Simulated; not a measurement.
# O2N3C3H7, a composed functional: a self-consistent calculation at fixed positions

Program: an electronic-structure code (development build), plane waves with its own PAW datasets. The system is an isolated atom, molecule or cluster in a periodic box.

## Input

Lengths are in Å, energies in eV and positions fractional. Keys for the starting density, mixing and convergence are left out.

```yaml
crystal:
  lattice:
    - [12.426067, 0.0, 0.0]
    - [0.0, 11.790615, 0.0]
    - [0.0, 0.0, 11.418243]
  atoms:
    - { symbol: O, position: [0.605276688, 0.309931471, 0.474417421] }
    - { symbol: "N", position: [0.540610647, 0.355790987, 0.555538219] }
    - { symbol: "N", position: [0.436192307, 0.348391768, 0.511645595] }
    - { symbol: C, position: [0.365562124, 0.390200335, 0.605453953] }
    - { symbol: O, position: [0.679553261, 0.385548573, 0.451051913] }
    - { symbol: "N", position: [0.64965954, 0.438605987, 0.352660028] }
    - { symbol: C, position: [0.592578987, 0.544397684, 0.383836906] }
    - { symbol: C, position: [0.547927727, 0.623105197, 0.41065226] }
    - { symbol: H, position: [0.55498353, 0.300303253, 0.628736032] }
    - { symbol: H, position: [0.426146341, 0.396317047, 0.445887982] }
    - { symbol: H, position: [0.38167004, 0.354957654, 0.689903245] }
    - { symbol: H, position: [0.389073361, 0.4818674, 0.613444567] }
    - { symbol: H, position: [0.284946168, 0.390966532, 0.581592197] }
    - { symbol: H, position: [0.715053832, 0.462745652, 0.310096755] }
    - { symbol: H, position: [0.505985025, 0.699696747, 0.434903986] }
kpoints:
  mp_grid: { grid: [1, 1, 1], shift: [0.0, 0.0, 0.0] }
magnetization:
  spin_polarized: false
scf:
  occupations: { method: fermi_dirac }
  lower_state_search: "off"
hamiltonian:
  pseudopotentials: { kind: paw }
  xc: { exchange: r2scan, correlation: pbesol }
basis:
  ecutwfc: 500
```

## Result

- Free energy: -3156.5387 eV per cell, -210.4359 eV per atom (its zero depends on the PAW datasets)
- Energy extrapolated to zero smearing: -3156.5387 eV per cell
- Valence electrons: 46
- k-points at the start of the run: 1
- Spin: not polarised

Electrons near each atom are the smooth valence density's integral over a sphere (radii in Å: O 0.95, N 1.02, C 1.06, H 0.66). The spheres may overlap, only waves up to 11 Å⁻¹ are summed, and the values aren't ionic charges.

| Atom | Electrons |
|---|---|
| O 1 | 6.20 |
| N 2 | 5.76 |
| N 3 | 5.69 |
| C 4 | 4.76 |
| O 5 | 6.20 |
| N 6 | 5.69 |
| C 7 | 4.82 |
| C 8 | 4.77 |
| H 9 | 0.88 |
| H 10 | 1.12 |
| H 11 | 0.91 |
| H 12 | 0.86 |
| H 13 | 0.95 |
| H 14 | 1.02 |
| H 15 | 0.85 |

Long-wave Fourier components of the smooth valence density, as its integral over the cell times exp(-iG·r), in electrons:

| h k l | d, Å | Re | Im |
|---|---|---|---|
| 1 0 0 | 12.426 | -33.5 | 11.3 |
| 0 1 0 | 11.791 | -30.9 | -20.0 |
| 0 0 1 | 11.418 | -37.7 | -5.76 |
| 1 1 0 | 8.553 | 25.2 | 5.59 |
| 1 -1 0 | 8.553 | 18.3 | -21.6 |
| 1 0 1 | 8.408 | 38.2 | -5.65 |
| 1 0 -1 | 8.408 | 17.3 | -12.4 |
| 0 1 1 | 8.202 | 27.7 | 22.9 |
| 0 1 -1 | 8.202 | 21.3 | 12.2 |
| 1 1 1 | 6.846 | -32.9 | -12.8 |
| 1 1 -1 | 6.846 | -9.03 | 0.42 |
| 1 -1 1 | 6.846 | -19.1 | 18.4 |
| 1 -1 -1 | 6.846 | -9.08 | 18.0 |
| 2 0 0 | 6.213 | 8.24 | -12.8 |

This state isn't known to be the ground state.
